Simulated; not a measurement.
# La2NiO4, r2SCAN: a self-consistent calculation at fixed positions

Program: an electronic-structure code (development build), plane waves with its own PAW datasets. The cell matches entry 2002186 of the Crystallography Open Database, at 0.964 times its volume per atom.

## Input

Lengths are in Å, energies in eV and positions fractional. Keys for the starting density, mixing and convergence are left out.

```yaml
crystal:
  lattice:
    - [-1.91439402, 1.91439402, 6.26425681]
    - [1.91439402, -1.91439402, 6.26425681]
    - [1.91439402, 1.91439402, -6.26425681]
  atoms:
    - { symbol: La, position: [0.3625, 0.3625, 0.0] }
    - { symbol: La, position: [0.6375, 0.6375, 0.0] }
    - { symbol: Ni, position: [0.0, 0.0, 0.0] }
    - { symbol: O, position: [0.5, 0.0, 0.5] }
    - { symbol: O, position: [0.0, 0.5, 0.5] }
    - { symbol: O, position: [0.1797, 0.1797, 0.0] }
    - { symbol: O, position: [0.8203, 0.8203, 0.0] }
kpoints:
  mp_grid: { grid: [5, 5, 7], shift: [0.0, 0.0, 0.0] }
magnetization:
  spin_polarized: true
scf:
  occupations: { method: tetrahedron }
hamiltonian:
  pseudopotentials: { kind: paw }
  xc: r2scan
basis:
  ecutwfc: 500
```

## Result

- Free energy: -20659.0658 eV per cell, -2951.2951 eV per atom (its zero depends on the PAW datasets)
- Valence electrons: 64
- k-points at the start of the run: 54
- Spin: collinear
- Total spin moment of the cell: about 2.0 μB

Electrons near each atom are the smooth valence density's integral over a sphere (radii in Å: La 1.40, Ni 1.38, O 0.95). The spheres may overlap, only waves up to 11 Å⁻¹ are summed, and the values aren't ionic charges. The spin moments are the program's own, from other spheres that don't overlap.

| Atom | Electrons | Spin moment, μB |
|---|---|---|
| La 1 | 8.25 | 0.00 |
| La 2 | 8.25 | 0.00 |
| Ni 3 | 18.32 | 1.59 |
| O 4 | 5.82 | 0.10 |
| O 5 | 5.82 | 0.10 |
| O 6 | 5.68 | 0.07 |
| O 7 | 5.68 | 0.07 |

Long-wave Fourier components of the smooth valence density, as its integral over the cell times exp(-iG·r), in electrons:

| h k l | d, Å | Re | Im |
|---|---|---|---|
| 1 1 -1 | 6.264 | 18.2 | 0.00 |
| 0 1 0 | 3.662 | 11.9 | 0.00 |
| 0 1 -1 | 3.662 | 11.9 | 0.00 |
| 1 0 0 | 3.662 | 11.9 | 0.00 |
| 1 0 -1 | 3.662 | 11.9 | 0.00 |
| 2 2 -2 | 3.132 | 13.1 | 0.00 |
| 1 2 -2 | 2.822 | 10.7 | 0.00 |
| 1 2 -1 | 2.822 | 10.7 | 0.00 |
| 2 1 -2 | 2.822 | 10.7 | 0.00 |
| 2 1 -1 | 2.822 | 10.7 | 0.00 |
| 0 0 1 | 2.707 | 19.5 | 0.00 |
| 1 -1 0 | 2.707 | 19.5 | 0.00 |
| 0 2 -1 | 2.485 | -1.61 | 0.00 |
| 1 1 0 | 2.485 | -1.61 | 0.00 |

This state isn't known to be the ground state.
